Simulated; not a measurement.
# Pt4In2Sr4, r2SCAN: a self-consistent calculation at fixed positions

Program: an electronic-structure code (development build), plane waves with its own PAW datasets. The cell matches entry 7222640 of the Crystallography Open Database, at 1.000 times its volume per atom.

## Input

Lengths are in Å, energies in eV and positions fractional. Keys for the starting density, mixing and convergence are left out.

```yaml
crystal:
  lattice:
    - [5.133169, 2.994515, 0.0]
    - [5.133169, -2.994515, 0.0]
    - [1.891454, 0.0, -8.083311]
  atoms:
    - { symbol: Pt, position: [0.27382, 0.99836, 0.99744] }
    - { symbol: Pt, position: [0.00164, 0.72618, 0.50256] }
    - { symbol: Pt, position: [0.72618, 0.00164, 0.00256] }
    - { symbol: Pt, position: [0.99836, 0.27382, 0.49744] }
    - { symbol: In, position: [0.1312, 0.8688, 0.75] }
    - { symbol: In, position: [0.8688, 0.1312, 0.25] }
    - { symbol: Sr, position: [0.49302, 0.21062, 0.64778] }
    - { symbol: Sr, position: [0.78938, 0.50698, 0.85222] }
    - { symbol: Sr, position: [0.50698, 0.78938, 0.35222] }
    - { symbol: Sr, position: [0.21062, 0.49302, 0.14778] }
kpoints:
  mp_grid: { grid: [4, 4, 3], shift: [0.0, 0.0, 0.5] }
magnetization:
  spin_polarized: false
scf:
  occupations: { method: fermi_dirac, width: 0.0479 }
  lower_state_search: "off"
hamiltonian:
  pseudopotentials: { kind: paw }
  xc: r2scan
basis:
  ecutwfc: 500
```

## Result

- Free energy: -75600.4328 eV per cell, -7560.0433 eV per atom (its zero depends on the PAW datasets)
- Energy extrapolated to zero smearing: -75600.4184 eV per cell
- Valence electrons: 138
- k-points at the start of the run: 17
- Spin: not polarised

Electrons near each atom are the smooth valence density's integral over a sphere (radii in Å: Pt 1.40, In 1.40, Sr 1.40). The spheres may overlap, only waves up to 11 Å⁻¹ are summed, and the values aren't ionic charges.

| Atom | Electrons |
|---|---|
| Pt 1 | 17.02 |
| Pt 2 | 17.02 |
| Pt 3 | 17.02 |
| Pt 4 | 17.02 |
| In 5 | 11.62 |
| In 6 | 11.62 |
| Sr 7 | 8.07 |
| Sr 8 | 8.07 |
| Sr 9 | 8.07 |
| Sr 10 | 8.07 |

Long-wave Fourier components of the smooth valence density, as its integral over the cell times exp(-iG·r), in electrons:

| h k l | d, Å | Re | Im |
|---|---|---|---|
| 1 0 0 | 5.138 | 29.2 | 0.00 |
| 0 1 0 | 5.138 | 29.2 | 0.00 |
| 1 1 0 | 4.998 | 4.29 | 0.00 |
| 0 1 1 | 4.586 | 18.0 | 0.00 |
| 1 0 1 | 4.586 | -18.0 | 0.00 |
| 1 0 -1 | 4.123 | -27.5 | 0.00 |
| 0 1 -1 | 4.123 | 27.5 | 0.00 |
| 0 0 2 | 4.042 | 28.4 | 0.00 |
| 1 1 2 | 3.565 | -0.53 | 0.00 |
| 1 0 2 | 3.374 | 1.93 | 0.00 |
| 0 1 2 | 3.374 | 1.93 | 0.00 |
| 0 1 -2 | 3.010 | 18.7 | 0.00 |
| 1 0 -2 | 3.010 | 18.7 | 0.00 |
| 1 -1 0 | 2.994 | -11.9 | 0.00 |

This state isn't known to be the ground state.
